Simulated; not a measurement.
# Ni3Fe3Se6, PBE: a self-consistent calculation at fixed positions

Program: an electronic-structure code (development build), plane waves with its own PAW datasets. The cell is a known structure type with other elements put in, then strained and with its atoms displaced. It was generated, and needn't be a real material.

## Input

Lengths are in Å, energies in eV and positions fractional. Keys for the starting density, mixing and convergence are left out.

```yaml
crystal:
  lattice:
    - [3.3674, 5.788237, 0.009649]
    - [-3.358939, 5.783352, 0.023695]
    - [-0.010515, 0.014413, 5.030981]
  atoms:
    - { symbol: Ni, position: [0.990293, 0.001479, 0.99792] }
    - { symbol: Fe, position: [0.507878, 0.494935, 0.500149] }
    - { symbol: Fe, position: [0.999233, 0.494865, 0.488432] }
    - { symbol: Fe, position: [0.494777, 0.998882, 0.494028] }
    - { symbol: Se, position: [0.146101, 0.671809, 0.75831] }
    - { symbol: Se, position: [0.171687, 0.15851, 0.752673] }
    - { symbol: Se, position: [0.670516, 0.163422, 0.741189] }
    - { symbol: Se, position: [0.840304, 0.309533, 0.243261] }
    - { symbol: Se, position: [0.339323, 0.83373, 0.242036] }
    - { symbol: Se, position: [0.837152, 0.824619, 0.253985] }
    - { symbol: Ni, position: [0.337338, 0.332005, 0.246281] }
    - { symbol: Ni, position: [0.662452, 0.666058, 0.749381] }
kpoints:
  mp_grid: { grid: [3, 3, 4], shift: [0.0, 0.0, 0.5] }
magnetization:
  spin_polarized: false
scf:
  occupations: { method: fermi_dirac }
  lower_state_search: "off"
hamiltonian:
  pseudopotentials: { kind: paw }
  xc: pbe
basis:
  ecutwfc: 420
```

## Result

- Free energy: -63772.0270 eV per cell, -5314.3356 eV per atom (its zero depends on the PAW datasets)
- Energy extrapolated to zero smearing: -63771.7240 eV per cell
- Valence electrons: 198
- k-points at the start of the run: 18
- Spin: not polarised

Electrons near each atom are the smooth valence density's integral over a sphere (radii in Å: Ni 1.38, Fe 1.40, Se 1.40). The spheres may overlap, only waves up to 11 Å⁻¹ are summed, and the values aren't ionic charges.

| Atom | Electrons |
|---|---|
| Ni 1 | 18.45 |
| Fe 2 | 16.13 |
| Fe 3 | 16.20 |
| Fe 4 | 16.28 |
| Se 5 | 15.11 |
| Se 6 | 15.16 |
| Se 7 | 15.20 |
| Se 8 | 15.23 |
| Se 9 | 15.14 |
| Se 10 | 15.20 |
| Ni 11 | 17.44 |
| Ni 12 | 17.44 |

Long-wave Fourier components of the smooth valence density, as its integral over the cell times exp(-iG·r), in electrons:

| h k l | d, Å | Re | Im |
|---|---|---|---|
| 1 0 0 | 5.819 | 0.72 | 2.02 |
| 0 1 0 | 5.811 | 2.26 | -0.90 |
| 1 1 0 | 5.786 | -0.22 | 0.14 |
| 0 0 1 | 5.031 | -24.6 | -1.32 |
| 0 1 1 | 3.816 | 21.3 | 1.46 |
| 1 1 1 | 3.807 | 32.9 | 1.58 |
| 1 0 -1 | 3.807 | 33.3 | -2.00 |
| 1 0 1 | 3.804 | 23.1 | -0.72 |
| 0 1 -1 | 3.792 | 32.7 | 0.49 |
| 1 1 -1 | 3.786 | 23.4 | 0.28 |
| 1 -1 0 | 3.363 | 7.67 | -0.70 |
| 2 1 0 | 3.348 | 7.08 | 7.62 |
| 1 2 0 | 3.344 | 7.89 | -4.70 |
| 2 0 0 | 2.909 | 6.49 | 1.96 |

This state isn't known to be the ground state.
